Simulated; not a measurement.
# Bi4Cu4S8, r2SCAN: a self-consistent calculation at fixed positions

Program: an electronic-structure code (development build), plane waves with its own PAW datasets. The cell is strained, with displaced atoms. It was generated, and needn't be a real material.

## Input

Lengths are in Å, energies in eV and positions fractional. Keys for the starting density, mixing and convergence are left out.

```yaml
crystal:
  lattice:
    - [6.39534, -0.033753, -0.02534]
    - [-0.021437, 4.018872, 0.031747]
    - [-0.060039, 0.118434, 14.861062]
  atoms:
    - { symbol: Bi, position: [0.242553, 0.212923, 0.064321] }
    - { symbol: Bi, position: [0.315946, 0.750662, 0.562578] }
    - { symbol: Bi, position: [0.712282, 0.248075, 0.431851] }
    - { symbol: Bi, position: [0.769248, 0.717393, 0.914459] }
    - { symbol: Cu, position: [0.269848, 0.285495, 0.826256] }
    - { symbol: Cu, position: [0.246425, 0.740487, 0.317102] }
    - { symbol: Cu, position: [0.762903, 0.263373, 0.692202] }
    - { symbol: Cu, position: [0.746229, 0.767403, 0.171414] }
    - { symbol: S, position: [0.884062, 0.241754, 0.822768] }
    - { symbol: S, position: [0.606533, 0.758788, 0.322766] }
    - { symbol: S, position: [0.331075, 0.233127, 0.69187] }
    - { symbol: S, position: [0.126006, 0.722377, 0.168983] }
    - { symbol: S, position: [0.629633, 0.225752, 0.10002] }
    - { symbol: S, position: [0.882954, 0.787353, 0.598438] }
    - { symbol: S, position: [0.121659, 0.232719, 0.410901] }
    - { symbol: S, position: [0.355194, 0.745944, 0.899652] }
kpoints:
  mp_grid: { grid: [3, 5, 2], shift: [0.0, 0.0, 0.0] }
magnetization:
  spin_polarized: false
scf:
  occupations: { method: fermi_dirac, width: 0.0444 }
  lower_state_search: "off"
hamiltonian:
  pseudopotentials: { kind: paw }
  xc: r2scan
basis:
  ecutwfc: 500
```

## Result

- Free energy: -83419.1578 eV per cell, -5213.6974 eV per atom (its zero depends on the PAW datasets)
- Energy extrapolated to zero smearing: -83419.1573 eV per cell
- Valence electrons: 184
- k-points at the start of the run: 16
- Spin: not polarised

Electrons near each atom are the smooth valence density's integral over a sphere (radii in Å: Bi 1.40, Cu 1.40, S 1.32). The spheres may overlap, only waves up to 11 Å⁻¹ are summed, and the values aren't ionic charges.

| Atom | Electrons |
|---|---|
| Bi 1 | 12.71 |
| Bi 2 | 12.55 |
| Bi 3 | 12.66 |
| Bi 4 | 12.73 |
| Cu 5 | 18.86 |
| Cu 6 | 18.41 |
| Cu 7 | 18.49 |
| Cu 8 | 18.46 |
| S 9 | 5.58 |
| S 10 | 5.35 |
| S 11 | 5.41 |
| S 12 | 5.36 |
| S 13 | 5.35 |
| S 14 | 5.18 |
| S 15 | 5.23 |
| S 16 | 5.35 |

Long-wave Fourier components of the smooth valence density, as the integral over the cell of the density times exp(-iG·r), in electrons:

| h k l | d, Å | Re | Im |
|---|---|---|---|
| 0 0 1 | 14.859 | 2.87 | 2.44 |
| 0 0 2 | 7.430 | -18.5 | 3.87 |
| 1 0 0 | 6.395 | -4.95 | -1.18 |
| 1 0 -1 | 5.891 | 3.47 | -1.30 |
| 1 0 1 | 5.857 | -0.19 | 1.02 |
| 0 0 3 | 4.953 | -7.96 | -5.23 |
| 1 0 -2 | 4.866 | -23.6 | -1.58 |
| 1 0 2 | 4.828 | 17.8 | -4.18 |
| 0 1 0 | 4.018 | -1.75 | 0.33 |
| 1 0 -3 | 3.931 | -7.31 | -3.57 |
| 1 0 3 | 3.901 | 5.28 | -5.22 |
| 0 1 1 | 3.894 | 45.0 | -7.37 |
| 0 1 -1 | 3.864 | -46.6 | 5.06 |
| 0 0 4 | 3.715 | -32.0 | -1.50 |

This state isn't known to be the ground state.
